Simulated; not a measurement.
# SbNa2Ti2O, a composed functional: a self-consistent calculation at fixed positions

Program: an electronic-structure code (development build), plane waves with its own PAW datasets. The cell is a crystal's, with a point defect. It was generated, and needn't be a real material.

## Input

Lengths are in Å, energies in eV and positions fractional. Keys for the starting density, mixing and convergence are left out.

```yaml
crystal:
  lattice:
    - [0.008542, 4.177374, -1.0e-06]
    - [4.182815, 0.008542, 0.044253]
    - [2.007453, 2.09296, -8.404764]
  atoms:
    - { symbol: Sb, position: [0.840672, 0.844188, 0.263587] }
    - { symbol: Na, position: [0.393166, 0.294793, 0.357001] }
    - { symbol: Na, position: [0.680509, 0.701842, 0.633246] }
    - { symbol: Ti, position: [0.48153, 0.042066, 0.003729] }
    - { symbol: Ti, position: [0.98397, 0.511493, 0.007992] }
    - { symbol: O, position: [0.535904, 0.515188, 0.984822] }
kpoints:
  mp_grid: { grid: [5, 5, 2], shift: [0.0, 0.5, 0.0] }
magnetization:
  spin_polarized: false
scf:
  occupations: { method: gaussian, width: 0.013 }
  lower_state_search: "off"
hamiltonian:
  pseudopotentials: { kind: paw }
  xc: { exchange: pbe, correlation: lda }
basis:
  ecutwfc: 420
```

## Result

- Free energy: -15161.5359 eV per cell, -2526.9227 eV per atom (its zero depends on the PAW datasets)
- Energy extrapolated to zero smearing: -15161.5356 eV per cell
- Valence electrons: 63
- k-points at the start of the run: 26
- Spin: not polarised

Electrons near each atom are the smooth valence density's integral over a sphere (radii in Å: Sb 1.40, Na 1.40, Ti 1.40, O 0.95). The spheres may overlap, only waves up to 11 Å⁻¹ are summed, and the values aren't ionic charges.

| Atom | Electrons |
|---|---|
| Sb 1 | 13.29 |
| Na 2 | 8.35 |
| Na 3 | 8.21 |
| Ti 4 | 10.94 |
| Ti 5 | 10.99 |
| O 6 | 5.75 |

Long-wave Fourier components of the smooth valence density, as its integral over the cell times exp(-iG·r), in electrons:

| h k l | d, Å | Re | Im |
|---|---|---|---|
| 0 0 1 | 8.425 | 15.8 | -14.5 |
| 0 0 2 | 4.213 | 9.49 | 1.47 |
| 0 1 0 | 4.079 | -3.29 | 7.92 |
| 1 0 1 | 4.055 | 1.04 | -5.85 |
| 1 0 0 | 4.055 | -7.77 | 12.4 |
| 0 1 1 | 4.039 | -4.66 | -8.69 |
| 0 1 -1 | 3.389 | -0.74 | 3.55 |
| 1 0 2 | 3.352 | 0.71 | -9.53 |
| 1 0 -1 | 3.352 | 0.26 | 2.42 |
| 0 1 2 | 3.321 | 2.04 | -7.42 |
| 1 1 1 | 2.962 | 11.4 | 0.70 |
| 1 -1 0 | 2.950 | 11.5 | -7.25 |
| 0 0 3 | 2.808 | 31.3 | 8.69 |
| 1 1 0 | 2.807 | -20.2 | 8.64 |

This state isn't known to be the ground state.
